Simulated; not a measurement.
# Ni5Tb, r2SCAN: a self-consistent calculation at fixed positions

Program: an electronic-structure code (development build), plane waves with its own PAW datasets. The cell is a known structure type with other elements put in, then strained and with its atoms displaced. It was generated, and needn't be a real material.

## Input

Lengths are in Å, energies in eV and positions fractional. Keys for the starting density, mixing and convergence are left out.

```yaml
crystal:
  lattice:
    - [4.794514, -0.040698, 0.05097]
    - [-2.432503, 4.299113, -0.009824]
    - [0.041136, 0.014595, 3.846513]
  atoms:
    - { symbol: Ni, position: [0.36346, 0.682126, 0.978435] }
    - { symbol: Ni, position: [0.68032, 0.356852, 0.974258] }
    - { symbol: Tb, position: [0.017068, 0.990996, 0.977323] }
    - { symbol: Ni, position: [0.494569, 0.999735, 0.491548] }
    - { symbol: Ni, position: [0.514715, 0.530334, 0.510932] }
    - { symbol: Ni, position: [0.956316, 0.495495, 0.479848] }
kpoints:
  mp_grid: { grid: [4, 4, 5], shift: [0.5, 0.0, 0.0] }
magnetization:
  spin_polarized: false
scf:
  occupations: { method: fermi_dirac }
  lower_state_search: standard
hamiltonian:
  pseudopotentials: { kind: paw }
  xc: r2scan
basis:
  ecutwfc: 500
```

## Result

- Free energy: -39178.5934 eV per cell, -6529.7656 eV per atom (its zero depends on the PAW datasets)
- Energy extrapolated to zero smearing: -39178.4574 eV per cell
- Valence electrons: 109
- k-points at the start of the run: 40
- Spin: not polarised

Electrons near each atom are the smooth valence density's integral over a sphere (radii in Å: Ni 1.38, Tb 1.40). The spheres may overlap, only waves up to 11 Å⁻¹ are summed, and the values aren't ionic charges.

| Atom | Electrons |
|---|---|
| Ni 1 | 18.00 |
| Ni 2 | 18.11 |
| Tb 3 | 16.90 |
| Ni 4 | 17.95 |
| Ni 5 | 18.13 |
| Ni 6 | 18.10 |

Long-wave Fourier components of the smooth valence density, as its integral over the cell times exp(-iG·r), in electrons:

| h k l | d, Å | Re | Im |
|---|---|---|---|
| 0 1 0 | 4.278 | -17.0 | 5.36 |
| 1 -1 0 | 4.212 | -14.4 | -4.92 |
| 1 0 0 | 4.152 | -18.5 | 5.87 |
| 0 0 1 | 3.846 | -1.64 | 4.76 |
| 0 1 1 | 2.871 | 10.1 | -0.24 |
| 1 -1 1 | 2.862 | 12.4 | 3.88 |
| 1 0 1 | 2.853 | 10.5 | -5.95 |
| 0 1 -1 | 2.849 | 10.6 | 0.61 |
| 1 -1 -1 | 2.819 | 12.2 | -2.29 |
| 1 0 -1 | 2.791 | 10.4 | -1.24 |
| 1 -2 0 | 2.469 | 21.6 | -0.72 |
| 1 1 0 | 2.433 | 20.8 | -14.2 |
| 2 -1 0 | 2.397 | 22.1 | -11.4 |
| 0 2 0 | 2.139 | 30.8 | -0.05 |

This state isn't known to be the ground state.
